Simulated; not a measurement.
# SrAgO6C2, ωPBEh: a self-consistent calculation at fixed positions

Program: an electronic-structure code (development build), plane waves with its own PAW datasets. The cell is a known structure type with other elements put in, at an estimated volume. It was generated, and needn't be a real material.

## Input

Lengths are in Å, energies in eV and positions fractional. Keys for the starting density, mixing and convergence are left out.

```yaml
crystal:
  lattice:
    - [2.489446, 4.31184, 0.0]
    - [-2.489446, 4.31184, 0.0]
    - [0.0, -2.87456, 5.544714]
  atoms:
    - { symbol: Sr, position: [0.5, 0.5, 0.5] }
    - { symbol: Ag, position: [0.0, 0.0, 0.0] }
    - { symbol: O, position: [0.11144, 0.11148, 0.77298] }
    - { symbol: O, position: [0.55006, 0.11144, 0.77298] }
    - { symbol: O, position: [0.11148, 0.55006, 0.77298] }
    - { symbol: O, position: [0.44994, 0.88852, 0.22702] }
    - { symbol: O, position: [0.88852, 0.88856, 0.22702] }
    - { symbol: O, position: [0.88856, 0.44994, 0.22702] }
    - { symbol: C, position: [0.26088, 0.26088, 0.78264] }
    - { symbol: C, position: [0.73912, 0.73912, 0.21736] }
kpoints:
  mp_grid: { grid: [3, 3, 2], shift: [0, 0, 0] }
magnetization:
  spin_polarized: false
scf:
  occupations: { method: gaussian, width: 0.0171 }
hamiltonian:
  pseudopotentials: { kind: paw }
  xc: wpbeh
total_charge: 2
basis:
  ecutwfc: 420
```

## Result

The hybrid ran on the mesh above. Its free energy and density were then corrected to a 4×4×3 mesh, by adding the change that a PBE run showed between the two meshes.

- Free energy: -15054.2564 eV per cell, -1505.4256 eV per atom (its zero depends on the PAW datasets)
- Valence electrons: 71
- k-points at the start of the run: 8
- Spin: not polarised

Electrons near each atom are the smooth valence density's integral over a sphere (radii in Å: Sr 1.40, Ag 1.40, O 0.95, C 1.06). The spheres may overlap, only waves up to 11 Å⁻¹ are summed, and the values aren't ionic charges.

| Atom | Electrons |
|---|---|
| Sr 1 | 7.81 |
| Ag 2 | 18.20 |
| O 3 | 5.93 |
| O 4 | 5.94 |
| O 5 | 5.94 |
| O 6 | 5.94 |
| O 7 | 5.93 |
| O 8 | 5.94 |
| C 9 | 6.15 |
| C 10 | 6.15 |

Long-wave Fourier components of the smooth valence density, as its integral over the cell times exp(-iG·r), in electrons:

| h k l | d, Å | Re | Im |
|---|---|---|---|
| 0 0 1 | 5.545 | 14.8 | 0.00 |
| 0 1 0 | 4.174 | 14.1 | 0.00 |
| 1 0 0 | 4.174 | 14.1 | 0.00 |
| 1 1 -1 | 4.174 | 14.1 | 0.00 |
| 0 1 -1 | 3.828 | 6.40 | 0.00 |
| 1 0 -1 | 3.828 | 6.40 | 0.00 |
| 1 1 0 | 3.828 | 6.37 | 0.00 |
| 1 1 -2 | 2.993 | 30.0 | 0.00 |
| 0 1 1 | 2.993 | 30.0 | 0.00 |
| 1 0 1 | 2.993 | 30.0 | 0.00 |
| 0 0 2 | 2.772 | -11.9 | 0.00 |
| 0 1 -2 | 2.634 | -0.66 | 0.00 |
| 1 0 -2 | 2.634 | -0.66 | 0.00 |
| 1 1 1 | 2.634 | -0.69 | 0.00 |

This state isn't known to be the ground state.
